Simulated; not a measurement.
# Mg3NF3, r2SCAN: a self-consistent calculation at fixed positions

Program: an electronic-structure code (development build), plane waves with its own PAW datasets. The cell is a slab in vacuum. It was generated, and needn't be a real material.

## Input

Lengths are in Å, energies in eV and positions fractional. Keys for the starting density, mixing and convergence are left out.

```yaml
crystal:
  lattice:
    - [4.254805, 0.0, 0.0]
    - [-0.004173, -4.242821, 0.0]
    - [0.0, 0.0, 16.55282]
  atoms:
    - { symbol: Mg, position: [0.50649, 0.509204, 0.062671] }
    - { symbol: Mg, position: [0.495904, 0.006003, 0.191334] }
    - { symbol: Mg, position: [0.004266, 0.504426, 0.191526] }
    - { symbol: "N", position: [0.508769, 0.49483, 0.192659] }
    - { symbol: F, position: [0.012178, 0.001997, 0.1886] }
    - { symbol: F, position: [0.990513, 0.497475, 0.065179] }
    - { symbol: F, position: [0.498386, 0.995663, 0.060275] }
kpoints:
  mp_grid: { grid: [4, 4, 1], shift: [0.5, 0.5, 0.0] }
magnetization:
  spin_polarized: false
scf:
  occupations: { method: fermi_dirac }
  lower_state_search: "off"
hamiltonian:
  pseudopotentials: { kind: paw }
  xc: r2scan
basis:
  ecutwfc: 500
```

## Result

- Free energy: -8602.0476 eV per cell, -1228.8639 eV per atom (its zero depends on the PAW datasets)
- Energy extrapolated to zero smearing: -8602.0476 eV per cell
- Valence electrons: 56
- k-points at the start of the run: 8
- Spin: not polarised

Electrons near each atom are the smooth valence density's integral over a sphere (radii in Å: Mg 1.40, N 1.02, F 0.96). The spheres may overlap, only waves up to 11 Å⁻¹ are summed, and the values aren't ionic charges.

| Atom | Electrons |
|---|---|
| Mg 1 | 9.16 |
| Mg 2 | 9.35 |
| Mg 3 | 9.37 |
| N 4 | 4.89 |
| F 5 | 6.78 |
| F 6 | 6.76 |
| F 7 | 6.75 |

Long-wave Fourier components of the smooth valence density, as its integral over the cell times exp(-iG·r), in electrons:

| h k l | d, Å | Re | Im |
|---|---|---|---|
| 0 0 1 | 16.553 | 33.4 | -38.6 |
| 0 0 2 | 8.276 | -6.24 | -36.9 |
| 0 0 3 | 5.518 | -17.5 | -7.65 |
| 1 0 0 | 4.255 | -6.20 | -0.01 |
| 0 1 0 | 4.243 | -6.16 | 0.23 |
| 0 0 4 | 4.138 | 2.10 | 6.02 |
| 1 0 1 | 4.121 | -6.82 | 1.72 |
| 1 0 -1 | 4.121 | -6.12 | -1.03 |
| 0 1 1 | 4.110 | -6.36 | 2.11 |
| 0 1 -1 | 4.110 | -6.19 | -1.35 |
| 1 0 2 | 3.784 | -6.61 | 4.70 |
| 1 0 -2 | 3.784 | -6.62 | -2.92 |
| 0 1 2 | 3.776 | -5.88 | 4.89 |
| 0 1 -2 | 3.776 | -6.21 | -3.72 |

This state isn't known to be the ground state.
